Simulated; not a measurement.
# ScInAg2, HSE06 with spin-orbit coupling: a self-consistent calculation at fixed positions

Program: an electronic-structure code (development build), plane waves with its own PAW datasets. The cell is strained, with displaced atoms. It was generated, and needn't be a real material.

## Input

Lengths are in Å, energies in eV and positions fractional. Keys for the starting density, mixing and convergence are left out.

```yaml
crystal:
  lattice:
    - [0.10762, 3.420403, 3.247428]
    - [3.247694, 0.199576, 3.155472]
    - [3.333905, 3.414658, 0.113364]
  atoms:
    - { symbol: Sc, position: [0.515706, 0.500338, 0.487421] }
    - { symbol: In, position: [0.046488, 0.952093, 0.970126] }
    - { symbol: Ag, position: [0.256996, 0.26074, 0.242313] }
    - { symbol: Ag, position: [0.73034, 0.776802, 0.739899] }
kpoints:
  mp_grid: { grid: [3, 3, 3], shift: [0, 0, 0] }
magnetization:
  noncollinear: true
  spin_orbit: true
scf:
  occupations: { method: fermi_dirac, width: 0.0369 }
hamiltonian:
  pseudopotentials: { kind: paw_fr }
  xc: hse06
basis:
  ecutwfc: 420
```

## Result

The hybrid ran on the mesh above. Its free energy and density were then corrected to a 5×5×5 mesh, by adding the change that a PBE run showed between the two meshes.

- Free energy: -22921.6349 eV per cell, -5730.4087 eV per atom (its zero depends on the PAW datasets)
- Valence electrons: 62
- k-points at the start of the run: 14
- Spin: spinor wavefunctions, with every site's spin moment under 0.01 μB

Electrons near each atom are the smooth valence density's integral over a sphere (radii in Å: Sc 1.40, In 1.40, Ag 1.40). The spheres may overlap, only waves up to 11 Å⁻¹ are summed, and the values aren't ionic charges.

| Atom | Electrons |
|---|---|
| Sc 1 | 9.65 |
| In 2 | 11.81 |
| Ag 3 | 18.43 |
| Ag 4 | 18.39 |

Long-wave Fourier components of the smooth valence density, as the integral over the cell of the density times exp(-iG·r), in electrons:

| h k l | d, Å | Re | Im |
|---|---|---|---|
| 1 1 1 | 3.889 | 2.62 | 1.95 |
| 1 0 0 | 3.726 | -1.20 | -1.95 |
| 0 0 1 | 3.711 | 1.22 | 1.08 |
| 0 1 0 | 3.587 | 2.56 | 2.44 |
| 1 0 1 | 3.308 | -11.8 | -3.58 |
| 0 1 1 | 3.233 | -12.8 | 5.98 |
| 1 1 0 | 3.140 | -11.7 | 1.46 |
| 1 1 2 | 2.383 | 31.1 | 3.21 |
| 2 1 1 | 2.353 | 30.9 | -0.79 |
| 1 2 1 | 2.257 | 28.8 | -0.18 |
| 1 0 -1 | 2.248 | 28.7 | -3.67 |
| 1 -1 0 | 2.247 | 28.1 | -0.52 |
| 0 1 -1 | 2.209 | 28.5 | -3.03 |
| 2 1 2 | 2.053 | -1.62 | 0.46 |

This state isn't known to be the ground state.
